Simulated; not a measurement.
# TlSm, r2SCAN0: a self-consistent calculation at fixed positions

Program: an electronic-structure code (development build), plane waves with its own PAW datasets. The cell is a known structure type with other elements put in, at an estimated volume. It was generated, and needn't be a real material.

## Input

Lengths are in Å, energies in eV and positions fractional. Keys for the starting density, mixing and convergence are left out.

```yaml
crystal:
  lattice:
    - [3.952541, 0.0, 0.0]
    - [0.0, 3.952541, 0.0]
    - [0.0, 0.0, 3.952541]
  atoms:
    - { symbol: Tl, position: [0.0, 0.0, 0.0] }
    - { symbol: Sm, position: [0.5, 0.5, 0.5] }
kpoints:
  mp_grid: { grid: [3, 3, 3], shift: [0, 0, 0] }
magnetization:
  spin_polarized: false
scf:
  occupations: { method: gaussian, width: 0.2045 }
hamiltonian:
  pseudopotentials: { kind: paw }
  xc: r2scan0
basis:
  ecutwfc: 500
```

## Result

The hybrid ran on the mesh above. Its free energy and density were then corrected to a 5×5×5 mesh, by adding the change that an r2SCAN run showed between the two meshes.

- Free energy: -19706.9101 eV per cell, -9853.4551 eV per atom (its zero depends on the PAW datasets)
- Valence electrons: 29
- Spin: not polarised

Electrons near each atom are the smooth valence density's integral over a sphere (radii in Å: Tl 1.40, Sm 1.40). The spheres may overlap, only waves up to 11 Å⁻¹ are summed, and the values aren't ionic charges.

| Atom | Electrons |
|---|---|
| Tl 1 | 11.37 |
| Sm 2 | 13.75 |

Long-wave Fourier components of the smooth valence density, as its integral over the cell times exp(-iG·r), in electrons:

| h k l | d, Å | Re | Im |
|---|---|---|---|
| 0 0 1 | 3.953 | -1.96 | 0.00 |
| 0 1 0 | 3.953 | -1.96 | 0.00 |
| 1 0 0 | 3.953 | -1.96 | 0.00 |
| 0 1 1 | 2.795 | 14.6 | 0.00 |
| 0 1 -1 | 2.795 | 14.5 | 0.00 |
| 1 0 1 | 2.795 | 14.6 | 0.00 |
| 1 0 -1 | 2.795 | 14.5 | 0.00 |
| 1 1 0 | 2.795 | 14.6 | 0.00 |
| 1 -1 0 | 2.795 | 14.5 | 0.00 |
| 1 1 1 | 2.282 | -1.78 | 0.00 |
| 1 1 -1 | 2.282 | -1.80 | 0.00 |
| 1 -1 1 | 2.282 | -1.80 | 0.00 |
| 1 -1 -1 | 2.282 | -1.80 | 0.00 |
| 0 0 2 | 1.976 | 8.81 | 0.00 |

This state isn't known to be the ground state.
